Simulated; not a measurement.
# ClTl, PBE: a self-consistent calculation at fixed positions

Program: an electronic-structure code (development build), plane waves with its own PAW datasets. The cell is a crystal's, with a point defect. It was generated, and needn't be a real material.

## Input

Lengths are in Å, energies in eV and positions fractional. Keys for the starting density, mixing and convergence are left out.

```yaml
crystal:
  lattice:
    - [0.055223, 3.38902, 3.46211]
    - [3.421248, 0.01394, 3.503393]
    - [3.353184, 3.362239, 0.082005]
  atoms:
    - { symbol: Cl, position: [0.019019, 0.993838, 0.018626] }
    - { symbol: Tl, position: [0.241493, 0.274464, 0.248169] }
kpoints:
  mp_grid: { grid: [5, 5, 5], shift: [0.0, 0.0, 0.0] }
magnetization:
  spin_polarized: false
scf:
  occupations: { method: fermi_dirac }
  lower_state_search: "off"
hamiltonian:
  pseudopotentials: { kind: paw }
  xc: pbe
basis:
  ecutwfc: 420
```

## Result

- Free energy: -12525.4160 eV per cell, -6262.7080 eV per atom (its zero depends on the PAW datasets)
- Energy extrapolated to zero smearing: -12525.4160 eV per cell
- Valence electrons: 20
- k-points at the start of the run: 63
- Spin: not polarised

Electrons near each atom are the smooth valence density's integral over a sphere (radii in Å: Cl 1.28, Tl 1.40). The spheres may overlap, only waves up to 11 Å⁻¹ are summed, and the values aren't ionic charges.

| Atom | Electrons |
|---|---|
| Cl 1 | 6.20 |
| Tl 2 | 11.18 |

Long-wave Fourier components of the smooth valence density, as its integral over the cell times exp(-iG·r), in electrons:

| h k l | d, Å | Re | Im |
|---|---|---|---|
| 1 1 1 | 3.971 | 5.53 | 7.80 |
| 0 1 0 | 3.950 | 3.50 | -8.46 |
| 1 0 0 | 3.887 | 5.18 | -9.22 |
| 0 0 1 | 3.846 | 4.79 | -9.15 |
| 1 1 0 | 3.440 | -3.68 | 0.45 |
| 1 0 1 | 3.369 | -3.77 | -1.46 |
| 0 1 1 | 3.358 | -3.60 | 0.77 |
| 1 2 1 | 2.448 | 7.65 | -1.68 |
| 2 1 1 | 2.421 | 7.58 | -0.92 |
| 0 1 -1 | 2.392 | 7.43 | -0.51 |
| 1 -1 0 | 2.383 | 7.35 | 0.71 |
| 1 1 2 | 2.373 | 7.31 | -1.09 |
| 1 0 -1 | 2.360 | 7.36 | 0.21 |
| 2 2 1 | 2.093 | 0.74 | -4.56 |

This state isn't known to be the ground state.
